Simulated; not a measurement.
# Ti2Se2, LDA: a self-consistent calculation at fixed positions

Program: an electronic-structure code (development build), plane waves with its own PAW datasets. The cell is a known structure type with other elements put in, at an estimated volume. It was generated, and needn't be a real material.

## Input

Lengths are in Å, energies in eV and positions fractional. Keys for the starting density, mixing and convergence are left out.

```yaml
crystal:
  lattice:
    - [5.5938862, 2.7969431, 2.7969431]
    - [2.7969431, 5.5938862, 2.7969431]
    - [2.7969431, 2.7969431, 5.5938862]
  atoms:
    - { symbol: Ti, position: [0.0, 0.0, 0.0], spin: 2.0 }
    - { symbol: Ti, position: [0.5, 0.5, 0.5], spin: -2.0 }
    - { symbol: Se, position: [0.25, 0.25, 0.25] }
    - { symbol: Se, position: [0.75, 0.75, 0.75] }
kpoints:
  mp_grid: { grid: [5, 5, 5], shift: [0.5, 0.5, 0.5] }
magnetization:
  spin_polarized: true
scf:
  occupations: { method: fermi_dirac, width: 0.0546 }
hamiltonian:
  pseudopotentials: { kind: paw }
  xc: lda
basis:
  ecutwfc: 420
```

## Result

- Free energy: -15669.6344 eV per cell, -3917.4086 eV per atom (its zero depends on the PAW datasets)
- Energy extrapolated to zero smearing: -15669.5995 eV per cell
- Valence electrons: 56
- k-points at the start of the run: 19
- Spin: collinear
- Total spin moment of the cell: about 0.0 μB

Electrons near each atom are the smooth valence density's integral over a sphere (radii in Å: Ti 1.40, Se 1.40). The spheres may overlap, only waves up to 11 Å⁻¹ are summed, and the values aren't ionic charges. The spin moments are the program's own, from other spheres that don't overlap.

| Atom | Electrons | Spin moment, μB |
|---|---|---|
| Ti 1 | 10.60 | 1.08 |
| Ti 2 | 10.60 | -1.08 |
| Se 3 | 15.05 | 0.00 |
| Se 4 | 15.05 | 0.00 |

Long-wave Fourier components of the smooth valence density, as the integral over the cell of the density times exp(-iG·r), in electrons:

| h k l | d, Å | Re | Im |
|---|---|---|---|
| 0 1 1 | 3.230 | -7.46 | 0.00 |
| 1 0 1 | 3.230 | -7.46 | 0.00 |
| 1 1 0 | 3.230 | -7.46 | 0.00 |
| 2 2 2 | 3.230 | -7.44 | 0.00 |
| 1 1 2 | 2.797 | 34.5 | 0.00 |
| 1 2 1 | 2.797 | 34.5 | 0.00 |
| 2 1 1 | 2.797 | 34.5 | 0.00 |
| 0 1 -1 | 1.978 | 25.0 | 0.00 |
| 1 0 -1 | 1.978 | 25.0 | 0.00 |
| 1 -1 0 | 1.978 | 25.0 | 0.00 |
| 3 2 3 | 1.978 | 25.0 | 0.00 |
| 3 3 2 | 1.978 | 25.0 | 0.00 |
| 2 3 3 | 1.978 | 25.0 | 0.00 |
| 3 2 1 | 1.687 | -5.28 | 0.00 |

This state isn't known to be the ground state.
